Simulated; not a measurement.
# Ba2Zn2Br8, a composed functional: a self-consistent calculation at fixed positions

Program: an electronic-structure code (development build), plane waves with its own PAW datasets. The cell is a known structure type with other elements put in, then strained and with its atoms displaced. It was generated, and needn't be a real material.

## Input

Lengths are in Å, energies in eV and positions fractional. Keys for the starting density, mixing and convergence are left out.

```yaml
crystal:
  lattice:
    - [5.244518, 0.000274, -0.048931]
    - [2.621783, -8.893122, -0.102827]
    - [0.068121, -0.06298, -7.332752]
  atoms:
    - { symbol: Ba, position: [0.877987, 0.295993, 0.54058] }
    - { symbol: Ba, position: [0.149892, 0.709989, 0.043468] }
    - { symbol: Zn, position: [0.412248, 0.168662, 0.00122] }
    - { symbol: Zn, position: [0.566591, 0.829773, 0.511511] }
    - { symbol: Br, position: [0.300826, 0.397845, 0.813031] }
    - { symbol: Br, position: [0.698529, 0.611374, 0.325026] }
    - { symbol: Br, position: [0.326314, 0.338565, 0.264762] }
    - { symbol: Br, position: [0.666001, 0.675812, 0.765286] }
    - { symbol: Br, position: [0.480472, 0.054607, 0.681575] }
    - { symbol: Br, position: [0.509987, 0.948382, 0.175037] }
    - { symbol: Br, position: [0.909013, 0.156958, 0.974489] }
    - { symbol: Br, position: [0.085027, 0.844044, 0.493753] }
kpoints:
  mp_grid: { grid: [4, 2, 3], shift: [0.0, 0.5, 0.0] }
magnetization:
  spin_polarized: false
scf:
  occupations: { method: fermi_dirac }
  lower_state_search: "off"
hamiltonian:
  pseudopotentials: { kind: paw }
  xc: { exchange: { b88: 0.11, slater: 0.89 }, correlation: pbe }
basis:
  ecutwfc: 420
```

## Result

- Free energy: -39313.4730 eV per cell, -3276.1227 eV per atom (its zero depends on the PAW datasets)
- Energy extrapolated to zero smearing: -39313.4730 eV per cell
- Valence electrons: 100
- k-points at the start of the run: 12
- Spin: not polarised

Electrons near each atom are the smooth valence density's integral over a sphere (radii in Å: Ba 1.40, Zn 1.40, Br 1.40). The spheres may overlap, only waves up to 11 Å⁻¹ are summed, and the values aren't ionic charges.

| Atom | Electrons |
|---|---|
| Ba 1 | 7.28 |
| Ba 2 | 7.28 |
| Zn 3 | 11.43 |
| Zn 4 | 11.53 |
| Br 5 | 6.10 |
| Br 6 | 6.11 |
| Br 7 | 6.09 |
| Br 8 | 6.15 |
| Br 9 | 6.13 |
| Br 10 | 6.13 |
| Br 11 | 6.07 |
| Br 12 | 6.08 |

Long-wave Fourier components of the smooth valence density, as its integral over the cell times exp(-iG·r), in electrons:

| h k l | d, Å | Re | Im |
|---|---|---|---|
| 0 1 0 | 8.892 | 9.34 | 0.56 |
| 0 0 1 | 7.331 | -0.27 | 1.62 |
| 0 1 1 | 5.705 | 4.32 | -14.3 |
| 0 1 -1 | 5.609 | -2.79 | -15.9 |
| 1 0 0 | 5.030 | -19.4 | -2.23 |
| 1 1 0 | 5.029 | -19.7 | -1.82 |
| 0 2 0 | 4.446 | -19.3 | 0.48 |
| 1 1 1 | 4.192 | 1.40 | 16.9 |
| 1 0 1 | 4.173 | -2.67 | -14.7 |
| 1 0 -1 | 4.123 | 1.93 | -14.1 |
| 1 1 -1 | 4.104 | -1.05 | 17.4 |
| 1 -1 0 | 3.928 | -1.35 | 1.12 |
| 1 2 0 | 3.927 | 1.76 | 0.29 |
| 0 2 1 | 3.831 | 3.28 | -23.9 |

This state isn't known to be the ground state.
